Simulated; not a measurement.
# ZnF6Ge, a composed functional: a self-consistent calculation at fixed positions

Program: an electronic-structure code (development build), plane waves with its own PAW datasets. The cell is a known structure type with other elements put in, then strained and with its atoms displaced. It was generated, and needn't be a real material.

## Input

Lengths are in Å, energies in eV and positions fractional. Keys for the starting density, mixing and convergence are left out.

```yaml
crystal:
  lattice:
    - [5.162227, -0.018109, 0.00463]
    - [-2.596796, 4.471043, 0.011836]
    - [-2.582257, 1.510796, 4.55333]
  atoms:
    - { symbol: Zn, position: [0.507668, 0.508285, 0.494373] }
    - { symbol: F, position: [0.412354, 0.982013, 0.244828] }
    - { symbol: F, position: [0.013633, 0.198739, 0.24505] }
    - { symbol: F, position: [0.811099, 0.584708, 0.251669] }
    - { symbol: F, position: [0.584387, 0.025984, 0.751231] }
    - { symbol: F, position: [0.984911, 0.806699, 0.749194] }
    - { symbol: F, position: [0.185959, 0.424489, 0.750286] }
    - { symbol: Ge, position: [0.996083, 0.003906, 0.997401] }
kpoints:
  mp_grid: { grid: [4, 4, 4], shift: [0.5, 0.5, 0.5] }
magnetization:
  spin_polarized: false
scf:
  occupations: { method: fermi_dirac }
  lower_state_search: "off"
hamiltonian:
  pseudopotentials: { kind: paw }
  xc: { exchange: { slater: 0.33, b88: 0.67 }, correlation: pbe }
basis:
  ecutwfc: 420
```

## Result

- Free energy: -12362.0345 eV per cell, -1545.2543 eV per atom (its zero depends on the PAW datasets)
- Energy extrapolated to zero smearing: -12362.0345 eV per cell
- Valence electrons: 68
- k-points at the start of the run: 32
- Spin: not polarised

Electrons near each atom are the smooth valence density's integral over a sphere (radii in Å: Zn 1.40, F 0.96, Ge 1.40). The spheres may overlap, only waves up to 11 Å⁻¹ are summed, and the values aren't ionic charges.

| Atom | Electrons |
|---|---|
| Zn 1 | 10.52 |
| F 2 | 6.63 |
| F 3 | 6.62 |
| F 4 | 6.63 |
| F 5 | 6.63 |
| F 6 | 6.62 |
| F 7 | 6.63 |
| Ge 8 | 13.42 |

Long-wave Fourier components of the smooth valence density, as its integral over the cell times exp(-iG·r), in electrons:

| h k l | d, Å | Re | Im |
|---|---|---|---|
| 0 0 1 | 4.551 | 1.85 | -0.15 |
| 1 -1 -1 | 4.260 | 7.15 | 1.27 |
| 1 0 0 | 4.241 | 7.93 | 0.71 |
| 0 1 0 | 4.233 | 6.98 | 0.16 |
| 0 1 1 | 3.746 | 15.9 | -0.49 |
| 1 -1 0 | 3.744 | 14.7 | 0.32 |
| 1 0 -1 | 3.723 | 15.5 | -0.89 |
| 1 -1 -2 | 2.717 | 20.6 | -0.28 |
| 1 0 1 | 2.716 | 19.9 | 0.15 |
| 0 1 -1 | 2.703 | 20.2 | -1.24 |
| 1 -2 -1 | 2.585 | 3.67 | 0.04 |
| 2 -1 -1 | 2.581 | 2.56 | -0.31 |
| 1 1 0 | 2.570 | 3.28 | -0.54 |
| 0 1 2 | 2.336 | -3.49 | -0.46 |

This state isn't known to be the ground state.
